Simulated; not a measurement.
# Au2In2Ca2, LDA with spin-orbit coupling: a self-consistent calculation at fixed positions

Program: an electronic-structure code (development build), plane waves with its own PAW datasets. The cell is a known structure type with other elements put in, at an estimated volume. It was generated, and needn't be a real material.

## Input

Lengths are in Å, energies in eV and positions fractional. Keys for the starting density, mixing and convergence are left out.

```yaml
crystal:
  lattice:
    - [-2.290443, 3.610986, 3.954646]
    - [4.580885, 0.0, 0.0]
    - [2.290443, 3.610986, -3.954646]
  atoms:
    - { symbol: Au, position: [0.89909, 0.68259, 0.53391] }
    - { symbol: Au, position: [0.46609, 0.68259, 0.10091] }
    - { symbol: In, position: [0.3206, 0.013, 0.2946] }
    - { symbol: In, position: [0.7054, 0.013, 0.6794] }
    - { symbol: Ca, position: [0.3058, 0.3058, 0.6942] }
    - { symbol: Ca, position: [0.8876, 0.3876, 0.1124] }
kpoints:
  mp_grid: { grid: [4, 5, 4], shift: [0.0, 0.5, 0.0] }
magnetization:
  noncollinear: true
  spin_orbit: true
scf:
  occupations: { method: fermi_dirac }
hamiltonian:
  pseudopotentials: { kind: paw_fr }
  xc: lda
basis:
  ecutwfc: 420
```

## Result

- Free energy: -40269.4636 eV per cell, -6711.5773 eV per atom (its zero depends on the PAW datasets)
- Energy extrapolated to zero smearing: -40269.4169 eV per cell
- Valence electrons: 84
- k-points at the start of the run: 27
- Spin: spinor wavefunctions, with every site's spin moment under 0.01 μB

Electrons near each atom are the smooth valence density's integral over a sphere (radii in Å: Au 1.40, In 1.40, Ca 1.40). The spheres may overlap, only waves up to 11 Å⁻¹ are summed, and the values aren't ionic charges.

| Atom | Electrons |
|---|---|
| Au 1 | 17.96 |
| Au 2 | 17.96 |
| In 3 | 11.77 |
| In 4 | 11.77 |
| Ca 5 | 8.52 |
| Ca 6 | 8.48 |

Long-wave Fourier components of the smooth valence density, as its integral over the cell times exp(-iG·r), in electrons:

| h k l | d, Å | Re | Im |
|---|---|---|---|
| 0 0 1 | 5.333 | -7.03 | -4.45 |
| 1 0 0 | 5.333 | -7.03 | 4.45 |
| 0 1 0 | 3.964 | -0.76 | 13.6 |
| 1 -1 -1 | 3.964 | -0.76 | 13.6 |
| 1 0 -1 | 3.955 | -4.72 | -13.2 |
| 0 1 1 | 3.868 | -0.64 | 0.00 |
| 1 -1 0 | 3.868 | -0.64 | 0.00 |
| 1 0 1 | 3.611 | -24.9 | 0.00 |
| 0 1 -1 | 2.765 | -12.7 | -4.33 |
| 1 1 0 | 2.765 | -12.7 | -4.33 |
| 1 -1 -2 | 2.765 | -12.6 | -4.33 |
| 2 -1 -1 | 2.765 | -12.6 | -4.33 |
| 0 1 2 | 2.670 | -7.81 | 24.4 |
| 1 1 1 | 2.670 | -7.82 | -24.4 |

This state isn't known to be the ground state.
